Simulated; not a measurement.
# Pt2F8, PBE: a self-consistent calculation at fixed positions

Program: an electronic-structure code (development build), plane waves with its own PAW datasets. The cell is strained, with displaced atoms. It was generated, and needn't be a real material.

## Input

Lengths are in Å, energies in eV and positions fractional. Keys for the starting density, mixing and convergence are left out.

```yaml
crystal:
  lattice:
    - [0.025281, 4.515396, 2.712006]
    - [0.013628, -4.604012, 2.856038]
    - [4.567096, 0.050326, -2.75136]
  atoms:
    - { symbol: Pt, position: [0.021093, 0.022201, 0.028367] }
    - { symbol: Pt, position: [0.747092, 0.255104, 0.522699] }
    - { symbol: F, position: [0.247352, 0.993656, 0.329768] }
    - { symbol: F, position: [0.675171, 0.937252, 0.644831] }
    - { symbol: F, position: [0.714168, 0.939264, 0.188597] }
    - { symbol: F, position: [0.756975, 0.530004, 0.828274] }
    - { symbol: F, position: [0.754323, 0.505792, 0.324308] }
    - { symbol: F, position: [0.164903, 0.475465, 0.667056] }
    - { symbol: F, position: [0.173127, 0.390847, 0.155571] }
    - { symbol: F, position: [0.224364, 0.009018, 0.80415] }
kpoints:
  mp_grid: { grid: [4, 4, 4], shift: [0.5, 0.0, 0.0] }
magnetization:
  spin_polarized: false
scf:
  occupations: { method: fermi_dirac }
  lower_state_search: "off"
hamiltonian:
  pseudopotentials: { kind: paw }
  xc: pbe
basis:
  ecutwfc: 420
```

## Result

- Free energy: -31499.5684 eV per cell, -3149.9568 eV per atom (its zero depends on the PAW datasets)
- Energy extrapolated to zero smearing: -31499.5679 eV per cell
- Valence electrons: 92
- k-points at the start of the run: 32
- Spin: not polarised

Electrons near each atom are the smooth valence density's integral over a sphere (radii in Å: Pt 1.40, F 0.96). The spheres may overlap, only waves up to 11 Å⁻¹ are summed, and the values aren't ionic charges.

| Atom | Electrons |
|---|---|
| Pt 1 | 18.68 |
| Pt 2 | 17.97 |
| F 3 | 6.77 |
| F 4 | 6.71 |
| F 5 | 6.75 |
| F 6 | 6.78 |
| F 7 | 6.68 |
| F 8 | 6.81 |
| F 9 | 7.04 |
| F 10 | 6.77 |

Long-wave Fourier components of the smooth valence density, as the integral over the cell of the density times exp(-iG·r), in electrons:

| h k l | d, Å | Re | Im |
|---|---|---|---|
| 0 0 1 | 4.586 | -1.98 | -0.73 |
| 1 -1 0 | 4.558 | 1.62 | -1.13 |
| 0 1 0 | 4.285 | 13.3 | -14.2 |
| 0 1 -1 | 4.247 | 12.4 | 13.1 |
| 1 0 0 | 4.195 | 16.3 | 12.3 |
| 1 0 -1 | 4.149 | 14.9 | -13.3 |
| 1 -1 1 | 3.238 | 26.2 | -5.03 |
| 1 -1 -1 | 3.228 | 24.2 | 6.07 |
| 1 1 -1 | 2.783 | 0.26 | -3.04 |
| 1 -2 0 | 2.596 | 10.4 | -6.94 |
| 0 1 1 | 2.594 | 6.80 | 3.27 |
| 1 -2 1 | 2.590 | 9.32 | 12.3 |
| 1 0 1 | 2.576 | 10.1 | -12.0 |
| 0 1 -2 | 2.569 | 11.2 | -6.91 |

This state isn't known to be the ground state.
